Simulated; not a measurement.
# ScBa3Si2, LDA with spin-orbit coupling: a self-consistent calculation at fixed positions

Program: an electronic-structure code (development build), plane waves with its own PAW datasets. The cell is a known structure type with other elements put in, at an estimated volume. It was generated, and needn't be a real material.

## Input

Lengths are in Å, energies in eV and positions fractional. Keys for the starting density, mixing and convergence are left out.

```yaml
crystal:
  lattice:
    - [6.731197, 0.0, 0.0]
    - [-3.365598, 5.82939, 0.0]
    - [0.0, 0.0, 4.098747]
  atoms:
    - { symbol: Sc, position: [0.0, 0.0, 0.0] }
    - { symbol: Ba, position: [0.5, 0.0, 0.5] }
    - { symbol: Ba, position: [0.5, 0.5, 0.5] }
    - { symbol: Ba, position: [0.0, 0.5, 0.5] }
    - { symbol: Si, position: [0.3333, 0.6667, 0.0] }
    - { symbol: Si, position: [0.6666, 0.3333, 0.0] }
kpoints:
  mp_grid: { grid: [3, 3, 5], shift: [0.0, 0.0, 0.0] }
magnetization:
  noncollinear: true
  spin_orbit: true
scf:
  occupations: { method: fermi_dirac }
hamiltonian:
  pseudopotentials: { kind: paw_fr }
  xc: lda
basis:
  ecutwfc: 420
```

## Result

- Free energy: -20654.7681 eV per cell, -3442.4613 eV per atom (its zero depends on the PAW datasets)
- Energy extrapolated to zero smearing: -20654.6640 eV per cell
- Valence electrons: 49
- k-points at the start of the run: 12
- Spin: spinor wavefunctions, with every site's spin moment under 0.01 μB

Electrons near each atom are the smooth valence density's integral over a sphere (radii in Å: Sc 1.40, Ba 1.40, Si 1.40). The spheres may overlap, only waves up to 11 Å⁻¹ are summed, and the values aren't ionic charges.

| Atom | Electrons |
|---|---|
| Sc 1 | 9.24 |
| Ba 2 | 7.67 |
| Ba 3 | 7.67 |
| Ba 4 | 7.67 |
| Si 5 | 3.48 |
| Si 6 | 3.48 |

Long-wave Fourier components of the smooth valence density, as its integral over the cell times exp(-iG·r), in electrons:

| h k l | d, Å | Re | Im |
|---|---|---|---|
| 0 1 0 | 5.829 | -1.15 | 0.00 |
| 1 0 0 | 5.829 | -1.15 | 0.00 |
| 1 -1 0 | 5.829 | -1.15 | 0.00 |
| 0 0 1 | 4.099 | -4.15 | 0.00 |
| 1 1 0 | 3.366 | 5.80 | 0.00 |
| 1 -2 0 | 3.366 | 5.80 | 0.00 |
| 2 -1 0 | 3.366 | 5.80 | 0.00 |
| 0 1 1 | 3.353 | 9.44 | 0.00 |
| 0 1 -1 | 3.353 | 9.44 | 0.00 |
| 1 0 1 | 3.353 | 9.44 | 0.00 |
| 1 0 -1 | 3.353 | 9.44 | 0.00 |
| 1 -1 1 | 3.353 | 9.44 | 0.00 |
| 1 -1 -1 | 3.353 | 9.44 | 0.00 |
| 0 2 0 | 2.915 | 14.7 | 0.00 |

This state isn't known to be the ground state.
